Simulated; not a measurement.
# KErTe2, PBE: a self-consistent calculation at fixed positions

Program: an electronic-structure code (development build), plane waves with its own PAW datasets. The cell is strained, with displaced atoms. It was generated, and needn't be a real material.

## Input

Lengths are in Å, energies in eV and positions fractional. Keys for the starting density, mixing and convergence are left out.

```yaml
crystal:
  lattice:
    - [2.273739, 3.938637, -0.012994]
    - [-2.290555, 3.948345, -0.008715]
    - [-0.002244, -2.651983, 8.374342]
  atoms:
    - { symbol: K, position: [0.46278, 0.48162, 0.511338] }
    - { symbol: Er, position: [0.946605, 0.045016, 0.073155] }
    - { symbol: Te, position: [0.303646, 0.197104, 0.767042] }
    - { symbol: Te, position: [0.689823, 0.826125, 0.253298] }
kpoints:
  mp_grid: { grid: [5, 5, 2], shift: [0.0, 0.0, 0.5] }
magnetization:
  spin_polarized: true
scf:
  occupations: { method: fermi_dirac }
hamiltonian:
  pseudopotentials: { kind: paw }
  xc: pbe
basis:
  ecutwfc: 420
```

## Result

- Free energy: -27589.1191 eV per cell, -6897.2798 eV per atom (its zero depends on the PAW datasets)
- Energy extrapolated to zero smearing: -27589.0335 eV per cell
- Valence electrons: 63
- k-points at the start of the run: 25
- Spin: collinear
- Total spin moment of the cell: about 2.5 μB

Electrons near each atom are the smooth valence density's integral over a sphere (radii in Å: K 1.40, Er 1.40, Te 1.40). The spheres may overlap, only waves up to 11 Å⁻¹ are summed, and the values aren't ionic charges. The spin moments are the program's own, from other spheres that don't overlap.

| Atom | Electrons | Spin moment, μB |
|---|---|---|
| K 1 | 7.88 | 0.00 |
| Er 2 | 19.80 | 2.52 |
| Te 3 | 14.05 | -0.01 |
| Te 4 | 14.29 | 0.00 |

Long-wave Fourier components of the smooth valence density, as its integral over the cell times exp(-iG·r), in electrons:

| h k l | d, Å | Re | Im |
|---|---|---|---|
| 0 0 1 | 8.367 | 11.5 | -8.49 |
| 0 0 2 | 4.184 | -7.00 | -11.5 |
| 0 1 0 | 3.909 | 18.9 | -5.96 |
| 1 1 -1 | 3.899 | 6.74 | 5.56 |
| 1 0 0 | 3.893 | 1.63 | 3.96 |
| 0 1 -1 | 3.776 | 1.78 | 4.23 |
| 1 0 -1 | 3.767 | -4.13 | 11.7 |
| 1 1 0 | 3.756 | -0.43 | 4.11 |
| 1 1 -2 | 3.347 | 33.9 | 16.8 |
| 0 1 1 | 3.346 | 36.0 | -12.9 |
| 1 0 1 | 3.332 | 39.5 | -1.78 |
| 0 1 -2 | 3.110 | -2.32 | 6.94 |
| 1 0 -2 | 3.108 | 4.82 | 12.9 |
| 1 1 1 | 3.093 | 8.61 | -7.21 |

This state isn't known to be the ground state. An open f shell has many self-consistent states, and a run often ends in a higher one.
